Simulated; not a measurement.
# Pt4Se2, PBE0: a self-consistent calculation at fixed positions

Program: an electronic-structure code (development build), plane waves with its own PAW datasets. The cell is a known structure type with other elements put in, then strained and with its atoms displaced. It was generated, and needn't be a real material.

## Input

Lengths are in Å, energies in eV and positions fractional. Keys for the starting density, mixing and convergence are left out.

```yaml
crystal:
  lattice:
    - [0.0002, 3.848879, 3.795674]
    - [3.793549, 0.015497, 3.780378]
    - [3.785464, 3.825498, 0.023581]
  atoms:
    - { symbol: Pt, position: [0.624372, 0.631835, 0.61257] }
    - { symbol: Pt, position: [0.108447, 0.635531, 0.63904] }
    - { symbol: Pt, position: [0.633082, 0.602098, 0.129687] }
    - { symbol: Pt, position: [0.630229, 0.115706, 0.601672] }
    - { symbol: Se, position: [0.003424, 0.993844, 0.998093] }
    - { symbol: Se, position: [0.271473, 0.238573, 0.242456] }
kpoints:
  mp_grid: { grid: [2, 3, 3], shift: [0, 0, 0] }
magnetization:
  spin_polarized: false
scf:
  occupations: { method: methfessel_paxton, width: 0.0374 }
hamiltonian:
  pseudopotentials: { kind: paw }
  xc: pbe0
basis:
  ecutwfc: 420
```

## Result

The hybrid ran on the mesh above. Its free energy and density were then corrected to a 4×4×4 mesh, by adding the change that a PBE run showed between the two meshes.

- Free energy: -61026.1758 eV per cell, -10171.0293 eV per atom (its zero depends on the PAW datasets)
- Valence electrons: 104
- k-points at the start of the run: 10
- Spin: not polarised

Electrons near each atom are the smooth valence density's integral over a sphere (radii in Å: Pt 1.40, Se 1.40). The spheres may overlap, only waves up to 11 Å⁻¹ are summed, and the values aren't ionic charges.

| Atom | Electrons |
|---|---|
| Pt 1 | 17.02 |
| Pt 2 | 17.02 |
| Pt 3 | 17.05 |
| Pt 4 | 17.05 |
| Se 5 | 14.54 |
| Se 6 | 14.54 |

Long-wave Fourier components of the smooth valence density, as its integral over the cell times exp(-iG·r), in electrons:

| h k l | d, Å | Re | Im |
|---|---|---|---|
| 1 1 1 | 4.401 | -5.06 | -7.75 |
| 1 0 0 | 4.400 | -6.82 | 8.57 |
| 0 1 0 | 4.377 | -5.57 | 7.50 |
| 0 0 1 | 4.365 | -7.68 | 5.19 |
| 1 0 1 | 3.829 | 3.42 | 1.04 |
| 0 1 1 | 3.789 | -5.59 | -1.02 |
| 1 1 0 | 3.776 | -0.10 | 1.03 |
| 2 1 1 | 2.703 | 19.7 | -0.91 |
| 1 -1 0 | 2.696 | 19.6 | -4.84 |
| 1 1 2 | 2.691 | 19.3 | 0.98 |
| 1 2 1 | 2.678 | 19.8 | -0.08 |
| 0 1 -1 | 2.675 | 19.9 | -1.28 |
| 1 0 -1 | 2.672 | 19.6 | -6.22 |
| 2 0 1 | 2.311 | 19.7 | 22.1 |

This state isn't known to be the ground state.
